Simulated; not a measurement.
# P2Sr2I2, LDA: a self-consistent calculation at fixed positions

Program: an electronic-structure code (development build), plane waves with its own PAW datasets. The cell is a known structure type with other elements put in, at an estimated volume. It was generated, and needn't be a real material.

## Input

Lengths are in Å, energies in eV and positions fractional. Keys for the starting density, mixing and convergence are left out.

```yaml
crystal:
  lattice:
    - [4.84297, 0.0, 0.0]
    - [-2.421485, 4.19414, 0.0]
    - [0.0, 0.0, 9.040065]
  atoms:
    - { symbol: P, position: [0.3333, 0.6667, 0.25] }
    - { symbol: P, position: [0.6666, 0.3333, 0.75] }
    - { symbol: Sr, position: [0.0, 0.0, 0.0] }
    - { symbol: Sr, position: [0.0, 0.0, 0.5] }
    - { symbol: I, position: [0.3333, 0.6667, 0.75] }
    - { symbol: I, position: [0.6666, 0.3333, 0.25] }
kpoints:
  mp_grid: { grid: [4, 4, 2], shift: [0.0, 0.0, 0.5] }
magnetization:
  spin_polarized: false
scf:
  occupations: { method: fermi_dirac }
  lower_state_search: "off"
hamiltonian:
  pseudopotentials: { kind: paw }
  xc: lda
basis:
  ecutwfc: 420
```

## Result

- Free energy: -23054.4131 eV per cell, -3842.4022 eV per atom (its zero depends on the PAW datasets)
- Energy extrapolated to zero smearing: -23054.3615 eV per cell
- Valence electrons: 64
- k-points at the start of the run: 7
- Spin: not polarised

Electrons near each atom are the smooth valence density's integral over a sphere (radii in Å: P 1.39, Sr 1.40, I 1.40). The spheres may overlap, only waves up to 11 Å⁻¹ are summed, and the values aren't ionic charges.

| Atom | Electrons |
|---|---|
| P 1 | 4.26 |
| P 2 | 4.26 |
| Sr 3 | 7.94 |
| Sr 4 | 7.94 |
| I 5 | 15.10 |
| I 6 | 15.10 |

Long-wave Fourier components of the smooth valence density, as its integral over the cell times exp(-iG·r), in electrons:

| h k l | d, Å | Re | Im |
|---|---|---|---|
| 0 0 2 | 4.520 | -19.7 | 0.00 |
| 0 1 0 | 4.194 | -3.15 | 0.00 |
| 1 0 0 | 4.194 | -3.15 | -0.01 |
| 1 -1 0 | 4.194 | -3.15 | -0.01 |
| 0 1 1 | 3.805 | -16.1 | 0.00 |
| 0 1 -1 | 3.805 | 16.1 | 0.00 |
| 1 0 1 | 3.805 | 16.1 | 0.01 |
| 1 0 -1 | 3.805 | -16.1 | -0.01 |
| 1 -1 1 | 3.805 | -16.1 | -0.01 |
| 1 -1 -1 | 3.805 | 16.1 | 0.01 |
| 0 1 2 | 3.075 | 21.5 | 0.00 |
| 0 1 -2 | 3.075 | 21.5 | 0.00 |
| 1 0 2 | 3.075 | 21.5 | 0.00 |
| 1 0 -2 | 3.075 | 21.5 | 0.00 |

This state isn't known to be the ground state.
